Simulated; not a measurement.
# BeFe, PBE0: a self-consistent calculation at fixed positions

Program: an electronic-structure code (development build), plane waves with its own PAW datasets. The cell is a known structure type with other elements put in, then strained and with its atoms displaced. It was generated, and needn't be a real material.

## Input

Lengths are in Å, energies in eV and positions fractional. Keys for the starting density, mixing and convergence are left out.

```yaml
crystal:
  lattice:
    - [2.688596, 0.019966, 0.002383]
    - [0.019966, 2.604043, -0.089009]
    - [0.002383, -0.089009, 2.547909]
  atoms:
    - { symbol: Be, position: [0.93743, 0.902561, 0.008697] }
    - { symbol: Fe, position: [0.504902, 0.463329, 0.50149] }
kpoints:
  mp_grid: { grid: [4, 4, 4], shift: [0, 0, 0] }
magnetization:
  spin_polarized: false
scf:
  occupations: { method: fermi_dirac, width: 0.0835 }
hamiltonian:
  pseudopotentials: { kind: paw }
  xc: pbe0
basis:
  ecutwfc: 420
```

## Result

The hybrid ran on the mesh above. Its free energy and density were then corrected to a 7×7×7 mesh, by adding the change that a PBE run showed between the two meshes.

- Free energy: -4570.2733 eV per cell, -2285.1367 eV per atom (its zero depends on the PAW datasets)
- Valence electrons: 18
- k-points at the start of the run: 36
- Spin: not polarised

Electrons near each atom are the smooth valence density's integral over a sphere (radii in Å: Be 1.31, Fe 1.40). The spheres may overlap, only waves up to 11 Å⁻¹ are summed, and the values aren't ionic charges.

| Atom | Electrons |
|---|---|
| Be 1 | 2.80 |
| Fe 2 | 16.32 |

Long-wave Fourier components of the smooth valence density, as its integral over the cell times exp(-iG·r), in electrons:

| h k l | d, Å | Re | Im |
|---|---|---|---|
| 1 0 0 | 2.688 | -10.3 | 0.55 |
| 0 1 0 | 2.599 | -9.87 | -2.11 |
| 0 0 1 | 2.543 | -9.93 | 0.08 |
| 0 1 -1 | 1.884 | 7.71 | 1.89 |
| 1 1 0 | 1.883 | 7.56 | 1.56 |
| 1 -1 0 | 1.855 | 7.56 | -2.02 |
| 1 0 1 | 1.850 | 7.77 | -0.31 |
| 1 0 -1 | 1.845 | 7.58 | -0.15 |
| 0 1 1 | 1.758 | 7.00 | 1.57 |
| 1 1 -1 | 1.550 | -6.06 | -1.34 |
| 1 -1 1 | 1.536 | -6.08 | 1.70 |
| 1 1 1 | 1.480 | -5.71 | -1.18 |
| 1 -1 -1 | 1.463 | -5.59 | 1.42 |
| 2 0 0 | 1.344 | 4.86 | -0.34 |

A later search on this cell and these settings reached a state 78 meV per atom lower, so the state above isn't the ground state.
